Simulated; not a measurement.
# F5Sb2O6, r2SCAN: a self-consistent calculation at fixed positions

Program: an electronic-structure code (development build), plane waves with its own PAW datasets. The cell is a known structure type with other elements put in, at an estimated volume. It was generated, and needn't be a real material.

## Input

Lengths are in Å, energies in eV and positions fractional. Keys for the starting density, mixing and convergence are left out.

```yaml
crystal:
  lattice:
    - [2.689666, 4.658634, 0.0]
    - [-2.689666, 4.658634, 0.0]
    - [0.0, 0.0, 5.827028]
  atoms:
    - { symbol: F, position: [0.0, 0.0, 0.2412] }
    - { symbol: F, position: [0.0, 0.0, 0.7588] }
    - { symbol: Sb, position: [0.6667, 0.6666, 0.5] }
    - { symbol: Sb, position: [0.3333, 0.3334, 0.5] }
    - { symbol: F, position: [0.5, 0.5, 0.0] }
    - { symbol: F, position: [0.0, 0.5, 0.0] }
    - { symbol: F, position: [0.5, 0.0, 0.0] }
    - { symbol: O, position: [0.6208, 0.3792, 0.6892] }
    - { symbol: O, position: [0.0, 0.6208, 0.6892] }
    - { symbol: O, position: [0.3792, 0.0, 0.6892] }
    - { symbol: O, position: [0.0, 0.3792, 0.3108] }
    - { symbol: O, position: [0.3792, 0.6208, 0.3108] }
    - { symbol: O, position: [0.6208, 0.0, 0.3108] }
kpoints:
  mp_grid: { grid: [4, 4, 3], shift: [0.0, 0.0, 0.0] }
magnetization:
  spin_polarized: false
scf:
  occupations: { method: fermi_dirac }
  lower_state_search: "off"
hamiltonian:
  pseudopotentials: { kind: paw }
  xc: r2scan
basis:
  ecutwfc: 500
```

## Result

- Free energy: -20430.3628 eV per cell, -1571.5664 eV per atom (its zero depends on the PAW datasets)
- Energy extrapolated to zero smearing: -20430.2133 eV per cell
- Valence electrons: 101
- k-points at the start of the run: 17
- Spin: not polarised

Electrons near each atom are the smooth valence density's integral over a sphere (radii in Å: F 0.96, Sb 1.40, O 0.95). The spheres may overlap, only waves up to 11 Å⁻¹ are summed, and the values aren't ionic charges.

| Atom | Electrons |
|---|---|
| F 1 | 6.47 |
| F 2 | 6.47 |
| Sb 3 | 13.75 |
| Sb 4 | 13.75 |
| F 5 | 6.42 |
| F 6 | 6.42 |
| F 7 | 6.42 |
| O 8 | 5.61 |
| O 9 | 5.61 |
| O 10 | 5.61 |
| O 11 | 5.61 |
| O 12 | 5.61 |
| O 13 | 5.61 |

Long-wave Fourier components of the smooth valence density, as its integral over the cell times exp(-iG·r), in electrons:

| h k l | d, Å | Re | Im |
|---|---|---|---|
| 0 0 1 | 5.827 | -16.5 | 0.00 |
| 0 1 0 | 4.659 | -9.54 | 0.00 |
| 1 0 0 | 4.659 | -9.52 | 0.00 |
| 1 1 0 | 4.659 | -9.52 | 0.00 |
| 0 1 1 | 3.639 | 6.40 | 0.00 |
| 0 1 -1 | 3.639 | 6.40 | 0.00 |
| 1 0 1 | 3.639 | 6.39 | 0.00 |
| 1 0 -1 | 3.639 | 6.39 | 0.00 |
| 1 1 1 | 3.639 | 6.39 | 0.00 |
| 1 1 -1 | 3.639 | 6.39 | 0.00 |
| 0 0 2 | 2.913 | 4.33 | 0.00 |
| 1 -1 0 | 2.690 | 9.81 | 0.00 |
| 1 2 0 | 2.690 | 9.81 | 0.00 |
| 2 1 0 | 2.690 | 9.81 | 0.00 |

This state isn't known to be the ground state.
